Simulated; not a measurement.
# F6PdRu, r2SCAN: a self-consistent calculation at fixed positions

Program: an electronic-structure code (development build), plane waves with its own PAW datasets. The cell is a known structure type with other elements put in, then strained and with its atoms displaced. It was generated, and needn't be a real material.

## Input

Lengths are in Å, energies in eV and positions fractional. Keys for the starting density, mixing and convergence are left out.

```yaml
crystal:
  lattice:
    - [2.480424, 4.24758, -0.006157]
    - [-2.547855, 4.286512, 0.054687]
    - [-0.033614, -2.818867, 4.53316]
  atoms:
    - { symbol: F, position: [0.234384, 0.62593, 0.797452] }
    - { symbol: F, position: [0.95438, 0.210857, 0.785179] }
    - { symbol: F, position: [0.600996, 0.953638, 0.784902] }
    - { symbol: F, position: [0.765339, 0.360135, 0.266585] }
    - { symbol: F, position: [0.13081, 0.74396, 0.245194] }
    - { symbol: F, position: [0.36301, 0.11998, 0.272482] }
    - { symbol: Pd, position: [0.97692, 0.032763, 0.986834] }
    - { symbol: Ru, position: [0.458567, 0.544117, 0.534032] }
kpoints:
  mp_grid: { grid: [5, 4, 4], shift: [0.0, 0.0, 0.5] }
magnetization:
  spin_polarized: false
scf:
  occupations: { method: methfessel_paxton, width: 0.0616 }
  lower_state_search: "off"
hamiltonian:
  pseudopotentials: { kind: paw }
  xc: r2scan
basis:
  ecutwfc: 500
```

## Result

- Free energy: -17726.5091 eV per cell, -2215.8136 eV per atom (its zero depends on the PAW datasets)
- Energy extrapolated to zero smearing: -17726.5091 eV per cell
- Valence electrons: 76
- k-points at the start of the run: 40
- Spin: not polarised

Electrons near each atom are the smooth valence density's integral over a sphere (radii in Å: F 0.96, Pd 1.40, Ru 1.40). The spheres may overlap, only waves up to 11 Å⁻¹ are summed, and the values aren't ionic charges.

| Atom | Electrons |
|---|---|
| F 1 | 6.78 |
| F 2 | 6.99 |
| F 3 | 6.81 |
| F 4 | 6.76 |
| F 5 | 6.80 |
| F 6 | 6.75 |
| Pd 7 | 19.21 |
| Ru 8 | 15.13 |

Long-wave Fourier components of the smooth valence density, as its integral over the cell times exp(-iG·r), in electrons:

| h k l | d, Å | Re | Im |
|---|---|---|---|
| 0 0 1 | 4.548 | 5.38 | 3.18 |
| 0 1 0 | 4.186 | 5.48 | -2.21 |
| 1 0 0 | 4.085 | 4.46 | -4.83 |
| 1 1 -1 | 4.059 | 5.14 | -1.38 |
| 1 0 -1 | 3.664 | 25.9 | 4.46 |
| 1 1 0 | 3.635 | 27.4 | -0.15 |
| 0 1 -1 | 3.630 | 26.0 | -5.45 |
| 0 1 1 | 2.722 | 15.8 | -1.69 |
| 1 0 1 | 2.653 | 17.3 | 2.66 |
| 1 1 -2 | 2.650 | 14.8 | 0.71 |
| 1 -1 0 | 2.513 | 1.55 | 8.52 |
| 1 2 -1 | 2.492 | 5.58 | -4.56 |
| 2 1 -1 | 2.459 | 2.05 | 1.58 |
| 1 0 -2 | 2.320 | 0.99 | -2.20 |

This state isn't known to be the ground state.
